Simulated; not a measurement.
# Ca2Te2O6, a composed functional: a self-consistent calculation at fixed positions

Program: an electronic-structure code (development build), plane waves with its own PAW datasets. The cell is a known structure type with other elements put in, then strained and with its atoms displaced. It was generated, and needn't be a real material.

## Input

Lengths are in Å, energies in eV and positions fractional. Keys for the starting density, mixing and convergence are left out.

```yaml
crystal:
  lattice:
    - [3.387519, -7.0e-05, 0.00084]
    - [1.693868, -5.310764, 0.000829]
    - [-0.00195, 0.000605, -7.862613]
  atoms:
    - { symbol: Ca, position: [0.680353, 0.519059, 0.760099] }
    - { symbol: Ca, position: [0.241364, 0.515869, 0.221392] }
    - { symbol: Te, position: [0.058102, 0.021929, 0.02613] }
    - { symbol: Te, position: [0.060836, 0.02472, 0.512397] }
    - { symbol: O, position: [0.02487, 0.84956, 0.735105] }
    - { symbol: O, position: [0.94416, 0.161822, 0.213072] }
    - { symbol: O, position: [0.33882, 0.299528, 0.578844] }
    - { symbol: O, position: [0.56376, 0.723706, 0.028814] }
    - { symbol: O, position: [0.662865, 0.7196, 0.456151] }
    - { symbol: O, position: [0.345568, 0.245195, 0.949591] }
kpoints:
  mp_grid: { grid: [6, 4, 3], shift: [0.5, 0.0, 0.0] }
magnetization:
  spin_polarized: false
scf:
  occupations: { method: gaussian, width: 0.0482 }
  lower_state_search: "off"
hamiltonian:
  pseudopotentials: { kind: paw }
  xc: { exchange: r2scan, correlation: pbe }
basis:
  ecutwfc: 500
```

## Result

- Free energy: -21044.1969 eV per cell, -2104.4197 eV per atom (its zero depends on the PAW datasets)
- Energy extrapolated to zero smearing: -21044.1969 eV per cell
- Valence electrons: 88
- k-points at the start of the run: 36
- Spin: not polarised

Electrons near each atom are the smooth valence density's integral over a sphere (radii in Å: Ca 1.40, Te 1.40, O 0.95). The spheres may overlap, only waves up to 11 Å⁻¹ are summed, and the values aren't ionic charges.

| Atom | Electrons |
|---|---|
| Ca 1 | 8.45 |
| Ca 2 | 8.39 |
| Te 3 | 15.33 |
| Te 4 | 13.94 |
| O 5 | 5.69 |
| O 6 | 6.04 |
| O 7 | 5.64 |
| O 8 | 5.75 |
| O 9 | 5.57 |
| O 10 | 5.79 |

Long-wave Fourier components of the smooth valence density, as the integral over the cell of the density times exp(-iG·r), in electrons:

| h k l | d, Å | Re | Im |
|---|---|---|---|
| 0 0 1 | 7.863 | 3.33 | 1.08 |
| 0 1 0 | 5.311 | 12.5 | -2.01 |
| 0 1 -1 | 4.401 | 2.88 | -0.49 |
| 0 1 1 | 4.401 | -2.28 | -2.47 |
| 0 0 2 | 3.931 | 15.1 | -10.4 |
| 1 1 0 | 3.227 | 14.5 | -10.4 |
| 1 0 0 | 3.227 | 13.1 | -8.64 |
| 0 1 -2 | 3.160 | 25.8 | 1.49 |
| 0 1 2 | 3.159 | 19.2 | -5.59 |
| 1 1 -1 | 2.986 | 1.48 | -0.98 |
| 1 0 -1 | 2.986 | 2.47 | 1.46 |
| 1 0 1 | 2.985 | -5.88 | -5.91 |
| 1 1 1 | 2.985 | 2.34 | -3.03 |
| 0 2 0 | 2.655 | 7.23 | -7.54 |

This state isn't known to be the ground state.
